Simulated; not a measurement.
# MnV2O5, PBE +U: a self-consistent calculation at fixed positions

Program: an electronic-structure code (development build), plane waves with its own PAW datasets. The cell is a crystal's, with a point defect. It was generated, and needn't be a real material.

## Input

Lengths are in Å, energies in eV and positions fractional. Keys for the starting density, mixing and convergence are left out.

```yaml
crystal:
  lattice:
    - [-0.065915, 3.621845, 0.025459]
    - [4.614719, -1.897525, -0.006902]
    - [2.560352, -0.093496, -6.218148]
  atoms:
    - { symbol: Mn, position: [0.005476, 0.997637, 0.999237], spin: 4.5 }
    - { symbol: V, position: [0.817961, 0.620847, 0.636898], spin: 2.0 }
    - { symbol: V, position: [0.185042, 0.372186, 0.35549], spin: 2.0 }
    - { symbol: O, position: [0.640331, 0.315113, 0.875793] }
    - { symbol: O, position: [0.329897, 0.683689, 0.108114] }
    - { symbol: O, position: [0.960667, 0.943858, 0.694541] }
    - { symbol: O, position: [0.693607, 0.394513, 0.456843] }
    - { symbol: O, position: [0.307397, 0.603109, 0.573104] }
kpoints:
  mp_grid: { grid: [6, 4, 3], shift: [0.5, 0.0, 0.0] }
magnetization:
  spin_polarized: true
scf:
  occupations: { method: fermi_dirac }
hamiltonian:
  pseudopotentials: { kind: paw }
  xc: pbe
  hubbard:
    projectors: atomic
    sites:
      - { species: Mn, l: d, u_eff: 5.18 }
      - { species: V, l: d, u_eff: 2.94 }
basis:
  ecutwfc: 420
```

## Result

- Free energy: -12555.4973 eV per cell, -1569.4372 eV per atom (its zero depends on the PAW datasets)
- Energy extrapolated to zero smearing: -12555.4948 eV per cell
- Valence electrons: 71
- k-points at the start of the run: 36
- Spin: collinear
- Total spin moment of the cell: about 7.0 μB

Electrons near each atom are the smooth valence density's integral over a sphere (radii in Å: Mn 1.40, V 1.40, O 0.95). The spheres may overlap, only waves up to 11 Å⁻¹ are summed, and the values aren't ionic charges. The spin moments are the program's own, from other spheres that don't overlap.

| Atom | Electrons | Spin moment, μB |
|---|---|---|
| Mn 1 | 13.76 | 4.25 |
| V 2 | 14.61 | 0.15 |
| V 3 | 12.98 | 1.22 |
| O 4 | 5.72 | -0.02 |
| O 5 | 5.70 | -0.11 |
| O 6 | 5.74 | -0.02 |
| O 7 | 5.79 | -0.06 |
| O 8 | 5.76 | -0.02 |

Long-wave Fourier components of the smooth valence density, as its integral over the cell times exp(-iG·r), in electrons:

| h k l | d, Å | Re | Im |
|---|---|---|---|
| 0 0 1 | 6.221 | -5.05 | 6.50 |
| 0 1 1 | 4.353 | 15.6 | 4.06 |
| 0 1 0 | 4.238 | -9.79 | 1.62 |
| 1 -1 0 | 3.364 | 13.9 | -1.60 |
| 1 0 0 | 3.295 | 13.6 | 0.16 |
| 1 -1 -1 | 3.186 | -10.8 | -3.78 |
| 0 1 2 | 3.139 | 28.5 | -1.77 |
| 0 0 2 | 3.111 | 11.4 | -4.05 |
| 1 0 1 | 3.088 | -11.0 | 1.40 |
| 0 1 -1 | 3.011 | 27.0 | -3.20 |
| 1 -1 1 | 2.775 | 17.4 | 3.84 |
| 1 0 -1 | 2.762 | 17.4 | -4.72 |
| 1 -1 -2 | 2.497 | 4.87 | 0.14 |
| 1 0 2 | 2.431 | 4.91 | -2.83 |

This state isn't known to be the ground state.
